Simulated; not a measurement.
# FeP, a composed functional: a self-consistent calculation at fixed positions

Program: an electronic-structure code (development build), plane waves with its own PAW datasets. The cell is a known structure type with other elements put in, at an estimated volume. It was generated, and needn't be a real material.

## Input

Lengths are in Å, energies in eV and positions fractional. Keys for the starting density, mixing and convergence are left out.

```yaml
crystal:
  lattice:
    - [0.0, 3.35265249, 0.0]
    - [3.35265249, 0.0, 0.0]
    - [1.67632624, 1.67632624, -2.60922295]
  atoms:
    - { symbol: Fe, position: [0.0, 0.0, 0.0], spin: 4.0 }
    - { symbol: P, position: [0.428, 0.428, 0.144] }
kpoints:
  mp_grid: { grid: [6, 6, 7], shift: [0, 0, 0] }
magnetization:
  spin_polarized: true
scf:
  occupations: { method: gaussian, width: 0.0279 }
hamiltonian:
  pseudopotentials: { kind: paw }
  xc:
    exchange: pbe
    correlation: pbe
    exx: { coeff: 0.165, omega: 0.297 }
basis:
  ecutwfc: 420
```

## Result

- Free energy: -5235.1214 eV per cell, -2617.5607 eV per atom (its zero depends on the PAW datasets)
- Energy extrapolated to zero smearing: -5235.1213 eV per cell
- Valence electrons: 21
- k-points at the start of the run: 76
- Spin: collinear
- Total spin moment of the cell: about 2.8 μB

Electrons near each atom are the smooth valence density's integral over a sphere (radii in Å: Fe 1.40, P 1.39). The spheres may overlap, only waves up to 11 Å⁻¹ are summed, and the values aren't ionic charges. The spin moments are the program's own, from other spheres that don't overlap.

| Atom | Electrons | Spin moment, μB |
|---|---|---|
| Fe 1 | 15.73 | 2.75 |
| P 2 | 4.79 | -0.08 |

Long-wave Fourier components of the smooth valence density, as its integral over the cell times exp(-iG·r), in electrons:

| h k l | d, Å | Re | Im |
|---|---|---|---|
| 0 1 1 | 2.821 | 9.56 | 0.72 |
| 1 0 1 | 2.821 | 9.63 | 0.72 |
| 0 1 0 | 2.821 | 9.57 | -0.72 |
| 1 0 0 | 2.821 | 9.63 | -0.73 |
| 0 0 1 | 2.609 | 11.2 | -0.90 |
| 1 1 1 | 2.371 | 10.6 | 0.00 |
| 1 -1 0 | 2.371 | 10.6 | 0.00 |
| 1 1 2 | 1.755 | 7.30 | -0.01 |
| 1 -1 1 | 1.755 | 7.30 | 0.00 |
| 1 -1 -1 | 1.755 | 7.30 | 0.00 |
| 1 1 0 | 1.755 | 7.30 | 0.00 |
| 0 2 1 | 1.676 | 6.71 | 0.00 |
| 2 0 1 | 1.676 | 7.00 | 0.00 |
| 0 1 2 | 1.544 | 6.24 | -0.20 |

This state isn't known to be the ground state.
